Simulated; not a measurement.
# Br8Ni4, r2SCAN: a self-consistent calculation at fixed positions

Program: an electronic-structure code (development build), plane waves with its own PAW datasets. The cell is a known structure type with other elements put in, at an estimated volume. It was generated, and needn't be a real material.

## Input

Lengths are in Å, energies in eV and positions fractional. Keys for the starting density, mixing and convergence are left out.

```yaml
crystal:
  lattice:
    - [0.0, 5.284441, 5.284441]
    - [5.284441, 0.0, 5.284441]
    - [5.284441, 5.284441, 0.0]
  atoms:
    - { symbol: Br, position: [0.62596, 0.62596, 0.62596] }
    - { symbol: Br, position: [0.12212, 0.62596, 0.62596] }
    - { symbol: Br, position: [0.62596, 0.62596, 0.12212] }
    - { symbol: Br, position: [0.62596, 0.12212, 0.62596] }
    - { symbol: Ni, position: [0.36083, 0.36083, 0.36083] }
    - { symbol: Ni, position: [0.91751, 0.36083, 0.36083] }
    - { symbol: Ni, position: [0.36083, 0.36083, 0.91751] }
    - { symbol: Ni, position: [0.36083, 0.91751, 0.36083] }
    - { symbol: Br, position: [0.11142, 0.11142, 0.11142] }
    - { symbol: Br, position: [0.66574, 0.11142, 0.11142] }
    - { symbol: Br, position: [0.11142, 0.11142, 0.66574] }
    - { symbol: Br, position: [0.11142, 0.66574, 0.11142] }
kpoints:
  mp_grid: { grid: [3, 3, 3], shift: [0.0, 0.0, 0.0] }
magnetization:
  spin_polarized: false
scf:
  occupations: { method: fermi_dirac }
  lower_state_search: "off"
hamiltonian:
  pseudopotentials: { kind: paw }
  xc: r2scan
basis:
  ecutwfc: 500
```

## Result

- Free energy: -45724.8005 eV per cell, -3810.4000 eV per atom (its zero depends on the PAW datasets)
- Energy extrapolated to zero smearing: -45724.4493 eV per cell
- Valence electrons: 128
- k-points at the start of the run: 4
- Spin: not polarised

Electrons near each atom are the smooth valence density's integral over a sphere (radii in Å: Br 1.40, Ni 1.38). The spheres may overlap, only waves up to 11 Å⁻¹ are summed, and the values aren't ionic charges.

| Atom | Electrons |
|---|---|
| Br 1 | 5.95 |
| Br 2 | 5.95 |
| Br 3 | 5.95 |
| Br 4 | 5.95 |
| Ni 5 | 16.96 |
| Ni 6 | 16.96 |
| Ni 7 | 16.96 |
| Ni 8 | 16.96 |
| Br 9 | 6.00 |
| Br 10 | 6.00 |
| Br 11 | 6.00 |
| Br 12 | 6.00 |

Long-wave Fourier components of the smooth valence density, as the integral over the cell of the density times exp(-iG·r), in electrons:

| h k l | d, Å | Re | Im |
|---|---|---|---|
| 0 0 1 | 6.102 | -15.3 | -27.7 |
| 0 1 0 | 6.102 | -15.3 | -27.7 |
| 1 0 0 | 6.102 | -15.3 | -27.7 |
| 1 1 1 | 6.102 | -15.3 | 27.7 |
| 0 1 1 | 5.284 | -8.18 | 0.00 |
| 1 0 1 | 5.284 | -8.18 | 0.00 |
| 1 1 0 | 5.284 | -8.18 | 0.00 |
| 0 1 -1 | 3.737 | 2.27 | 0.00 |
| 1 0 -1 | 3.737 | 2.27 | 0.00 |
| 1 1 2 | 3.737 | 2.27 | 0.00 |
| 1 2 1 | 3.737 | 2.27 | 0.00 |
| 1 -1 0 | 3.737 | 2.27 | 0.00 |
| 2 1 1 | 3.737 | 2.27 | 0.00 |
| 0 1 2 | 3.187 | 20.5 | -16.3 |

This state isn't known to be the ground state. Spin polarisation was switched off, and a magnetic state may lie much lower.
